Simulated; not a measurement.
# InNd3, LDA: a self-consistent calculation at fixed positions

Program: an electronic-structure code (development build), plane waves with its own PAW datasets. The cell is a slab in vacuum. It was generated, and needn't be a real material.

## Input

Lengths are in Å, energies in eV and positions fractional. Keys for the starting density, mixing and convergence are left out.

```yaml
crystal:
  lattice:
    - [4.922894, 0.0, 0.0]
    - [0.01856, -4.976908, 0.0]
    - [0.0, 0.0, 20.03421617]
  atoms:
    - { symbol: In, position: [0.976623, 0.988897, 0.55911589] }
    - { symbol: Nd, position: [0.016578, 0.518194, 0.42427415] }
    - { symbol: Nd, position: [0.483331, 0.533123, 0.57572585] }
    - { symbol: Nd, position: [0.472784, 0.999381, 0.4384808] }
kpoints:
  mp_grid: { grid: [4, 4, 1], shift: [0.5, 0.5, 0.0] }
magnetization:
  spin_polarized: false
scf:
  occupations: { method: fermi_dirac }
  lower_state_search: "off"
hamiltonian:
  pseudopotentials: { kind: paw }
  xc: lda
efield:
  axis: 3
  dipole_correction: true
basis:
  ecutwfc: 420
```

## Result

- Free energy: -26881.9921 eV per cell, -6720.4980 eV per atom (its zero depends on the PAW datasets)
- Energy extrapolated to zero smearing: -26880.9792 eV per cell
- Valence electrons: 55
- k-points at the start of the run: 8
- Spin: not polarised

Electrons near each atom are the smooth valence density's integral over a sphere (radii in Å: In 1.40, Nd 1.40). The spheres may overlap, only waves up to 11 Å⁻¹ are summed, and the values aren't ionic charges.

| Atom | Electrons |
|---|---|
| In 1 | 11.46 |
| Nd 2 | 11.54 |
| Nd 3 | 11.45 |
| Nd 4 | 11.56 |

Long-wave Fourier components of the smooth valence density, as its integral over the cell times exp(-iG·r), in electrons:

| h k l | d, Å | Re | Im |
|---|---|---|---|
| 0 0 1 | 20.034 | -49.0 | -0.51 |
| 0 0 2 | 10.017 | 33.4 | 0.68 |
| 0 0 3 | 6.678 | -13.4 | -0.42 |
| 0 0 4 | 5.009 | -5.24 | -0.11 |
| 0 1 0 | 4.977 | 0.71 | 4.06 |
| 1 0 0 | 4.923 | 0.40 | -2.32 |
| 0 1 1 | 4.830 | -2.07 | -3.42 |
| 0 1 -1 | 4.830 | -0.74 | -3.77 |
| 1 0 1 | 4.781 | -1.63 | 0.53 |
| 1 0 -1 | 4.781 | 0.77 | 3.54 |
| 0 1 2 | 4.457 | 4.28 | 2.00 |
| 0 1 -2 | 4.457 | 1.98 | 2.72 |
| 1 0 2 | 4.418 | 2.61 | 0.72 |
| 1 0 -2 | 4.418 | -1.65 | -3.30 |

This state isn't known to be the ground state.
